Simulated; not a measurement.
# BiAgCs2Br6, PBE: a self-consistent calculation at fixed positions

Program: an electronic-structure code (development build), plane waves with its own PAW datasets. The cell is strained, with displaced atoms. It was generated, and needn't be a real material.

## Input

Lengths are in Å, energies in eV and positions fractional. Keys for the starting density, mixing and convergence are left out.

```yaml
crystal:
  lattice:
    - [-0.035741, 5.814481, 5.881558]
    - [5.583859, 0.043871, 5.801946]
    - [5.526757, 5.677767, 0.100973]
  atoms:
    - { symbol: Bi, position: [0.950386, 0.013698, 0.027248] }
    - { symbol: Ag, position: [0.560142, 0.513991, 0.465077] }
    - { symbol: Cs, position: [0.200521, 0.276335, 0.270116] }
    - { symbol: Cs, position: [0.802029, 0.712214, 0.773805] }
    - { symbol: Br, position: [0.304286, 0.782679, 0.191626] }
    - { symbol: Br, position: [0.268716, 0.759511, 0.713329] }
    - { symbol: Br, position: [0.724276, 0.242878, 0.805222] }
    - { symbol: Br, position: [0.756826, 0.266034, 0.242246] }
    - { symbol: Br, position: [0.292485, 0.240201, 0.741207] }
    - { symbol: Br, position: [0.742586, 0.764866, 0.205738] }
kpoints:
  mp_grid: { grid: [3, 3, 3], shift: [0.0, 0.0, 0.5] }
magnetization:
  spin_polarized: false
scf:
  occupations: { method: fermi_dirac }
  lower_state_search: "off"
hamiltonian:
  pseudopotentials: { kind: paw }
  xc: pbe
basis:
  ecutwfc: 420
```

## Result

- Free energy: -48037.6874 eV per cell, -4803.7687 eV per atom (its zero depends on the PAW datasets)
- Energy extrapolated to zero smearing: -48037.6873 eV per cell
- Valence electrons: 94
- k-points at the start of the run: 14
- Spin: not polarised

Electrons near each atom are the smooth valence density's integral over a sphere (radii in Å: Bi 1.40, Ag 1.40, Cs 1.40, Br 1.40). The spheres may overlap, only waves up to 11 Å⁻¹ are summed, and the values aren't ionic charges.

| Atom | Electrons |
|---|---|
| Bi 1 | 12.68 |
| Ag 2 | 17.94 |
| Cs 3 | 6.67 |
| Cs 4 | 6.68 |
| Br 5 | 6.05 |
| Br 6 | 6.05 |
| Br 7 | 6.13 |
| Br 8 | 6.15 |
| Br 9 | 6.02 |
| Br 10 | 6.17 |

Long-wave Fourier components of the smooth valence density, as its integral over the cell times exp(-iG·r), in electrons:

| h k l | d, Å | Re | Im |
|---|---|---|---|
| 1 0 0 | 6.670 | -4.95 | 10.3 |
| 1 1 1 | 6.613 | -9.23 | 4.86 |
| 0 1 0 | 6.551 | -5.15 | 0.32 |
| 0 0 1 | 6.462 | 0.12 | -5.60 |
| 1 1 0 | 5.789 | 24.3 | -7.38 |
| 1 0 1 | 5.721 | 27.3 | 2.94 |
| 0 1 1 | 5.573 | 26.4 | 0.69 |
| 2 1 1 | 4.135 | 22.3 | -4.29 |
| 1 -1 0 | 4.025 | 22.7 | -1.43 |
| 1 2 1 | 4.023 | 24.4 | -7.27 |
| 0 1 -1 | 4.007 | 25.5 | -1.70 |
| 1 0 -1 | 4.006 | 20.3 | 0.98 |
| 1 1 2 | 3.959 | 25.1 | -1.93 |
| 2 1 0 | 3.506 | -7.62 | 15.8 |

This state isn't known to be the ground state.
